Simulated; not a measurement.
# Ca2Ti2O6, PBE +U: a self-consistent calculation at fixed positions

Program: an electronic-structure code (development build), plane waves with its own PAW datasets. The cell matches entry 1011210 of the Crystallography Open Database, at 1.038 times its volume per atom.

## Input

Lengths are in Å, energies in eV and positions fractional. Keys for the starting density, mixing and convergence are left out.

```yaml
crystal:
  lattice:
    - [5.368348, 5.433148, 0.0]
    - [2.684174, -2.716574, 0.0]
    - [0.0, 0.0, -3.824264]
  atoms:
    - { symbol: Ca, position: [0.25, 0.5, 0.0] }
    - { symbol: Ca, position: [0.75, 0.5, 0.0] }
    - { symbol: Ti, position: [0.0, 0.0, 0.5] }
    - { symbol: Ti, position: [0.5, 0.0, 0.5] }
    - { symbol: O, position: [0.0, 0.0, 0.0] }
    - { symbol: O, position: [0.5, 0.0, 0.0] }
    - { symbol: O, position: [0.25, 0.0, 0.5] }
    - { symbol: O, position: [0.75, 0.0, 0.5] }
    - { symbol: O, position: [0.0, 0.5, 0.5] }
    - { symbol: O, position: [0.5, 0.5, 0.5] }
kpoints:
  mp_grid: { grid: [3, 5, 5], shift: [0.0, 0.0, 0.0] }
magnetization:
  spin_polarized: true
scf:
  occupations: { method: fermi_dirac, width: 0.0625 }
hamiltonian:
  pseudopotentials: { kind: paw }
  xc: pbe
  hubbard:
    projectors: all-electron-ortho-atomic
    sites: [{ species: Ti, l: d, u: 2.65, j: 0.87 }]
    double_counting: amf
basis:
  ecutwfc: 420
```

## Result

- Free energy: -12053.5331 eV per cell, -1205.3533 eV per atom (its zero depends on the PAW datasets)
- Energy extrapolated to zero smearing: -12053.5331 eV per cell
- Valence electrons: 80
- k-points at the start of the run: 24
- Spin: collinear, with every site's spin moment under 0.01 μB

Electrons near each atom are the smooth valence density's integral over a sphere (radii in Å: Ca 1.40, Ti 1.40, O 0.95). The spheres may overlap, only waves up to 11 Å⁻¹ are summed, and the values aren't ionic charges.

| Atom | Electrons |
|---|---|
| Ca 1 | 8.38 |
| Ca 2 | 8.38 |
| Ti 3 | 12.50 |
| Ti 4 | 12.50 |
| O 5 | 5.77 |
| O 6 | 5.77 |
| O 7 | 5.77 |
| O 8 | 5.77 |
| O 9 | 5.77 |
| O 10 | 5.77 |

Long-wave Fourier components of the smooth valence density, as the integral over the cell of the density times exp(-iG·r), in electrons:

| h k l | d, Å | Re | Im |
|---|---|---|---|
| 0 0 1 | 3.824 | -13.8 | 0.00 |
| 0 1 0 | 3.819 | 13.8 | 0.00 |
| 2 0 0 | 3.819 | 13.8 | 0.00 |
| 2 -1 0 | 2.717 | 15.0 | 0.00 |
| 0 1 1 | 2.702 | -14.9 | 0.00 |
| 0 1 -1 | 2.702 | -14.9 | 0.00 |
| 2 0 1 | 2.702 | -14.9 | 0.00 |
| 2 0 -1 | 2.702 | -14.9 | 0.00 |
| 2 1 0 | 2.684 | 14.8 | 0.00 |
| 2 -1 1 | 2.215 | 18.3 | 0.00 |
| 2 -1 -1 | 2.215 | 18.3 | 0.00 |
| 2 1 1 | 2.197 | 18.1 | 0.00 |
| 2 1 -1 | 2.197 | 18.1 | 0.00 |
| 0 0 2 | 1.912 | 32.8 | 0.00 |

This state isn't known to be the ground state.
